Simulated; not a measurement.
# CsHgBr3, PBEsol: a self-consistent calculation at fixed positions

Program: an electronic-structure code (development build), plane waves with its own PAW datasets. The cell is strained, with displaced atoms. It was generated, and needn't be a real material.

## Input

Lengths are in Å, energies in eV and positions fractional. Keys for the starting density, mixing and convergence are left out.

```yaml
crystal:
  lattice:
    - [5.593809, 0.11397, 0.002156]
    - [0.11397, 5.796611, -0.021485]
    - [0.002156, -0.021485, 5.678378]
  atoms:
    - { symbol: Cs, position: [0.008931, 0.999994, 0.997128] }
    - { symbol: Hg, position: [0.505845, 0.491078, 0.499339] }
    - { symbol: Br, position: [0.994116, 0.511213, 0.50433] }
    - { symbol: Br, position: [0.502534, 5.9e-05, 0.502557] }
    - { symbol: Br, position: [0.513033, 0.501908, 0.014938] }
kpoints:
  mp_grid: { grid: [3, 3, 3], shift: [0.0, 0.5, 0.5] }
magnetization:
  spin_polarized: false
scf:
  occupations: { method: fermi_dirac }
  lower_state_search: "off"
hamiltonian:
  pseudopotentials: { kind: paw }
  xc: pbesol
basis:
  ecutwfc: 420
```

## Result

- Free energy: -27468.1417 eV per cell, -5493.6283 eV per atom (its zero depends on the PAW datasets)
- Energy extrapolated to zero smearing: -27468.1265 eV per cell
- Valence electrons: 50
- k-points at the start of the run: 14
- Spin: not polarised

Electrons near each atom are the smooth valence density's integral over a sphere (radii in Å: Cs 1.40, Hg 1.40, Br 1.40). The spheres may overlap, only waves up to 11 Å⁻¹ are summed, and the values aren't ionic charges.

| Atom | Electrons |
|---|---|
| Cs 1 | 6.67 |
| Hg 2 | 18.40 |
| Br 3 | 6.02 |
| Br 4 | 6.00 |
| Br 5 | 6.01 |

Long-wave Fourier components of the smooth valence density, as its integral over the cell times exp(-iG·r), in electrons:

| h k l | d, Å | Re | Im |
|---|---|---|---|
| 0 1 0 | 5.793 | -16.4 | -0.51 |
| 0 0 1 | 5.678 | -16.4 | -0.24 |
| 1 0 0 | 5.590 | -16.3 | 1.02 |
| 1 1 0 | 4.106 | 15.5 | -0.16 |
| 0 1 -1 | 4.070 | 15.4 | 0.09 |
| 0 1 1 | 4.040 | 15.4 | 1.11 |
| 1 0 1 | 3.986 | 15.4 | -0.09 |
| 1 0 -1 | 3.982 | 15.3 | -1.28 |
| 1 -1 0 | 3.945 | 15.1 | -2.33 |
| 1 1 -1 | 3.334 | 0.36 | -0.49 |
| 1 1 1 | 3.320 | 0.25 | -1.40 |
| 1 -1 1 | 3.248 | 0.02 | 0.67 |
| 1 -1 -1 | 3.231 | -0.02 | 1.55 |
| 0 2 0 | 2.897 | 22.7 | 0.93 |

This state isn't known to be the ground state.
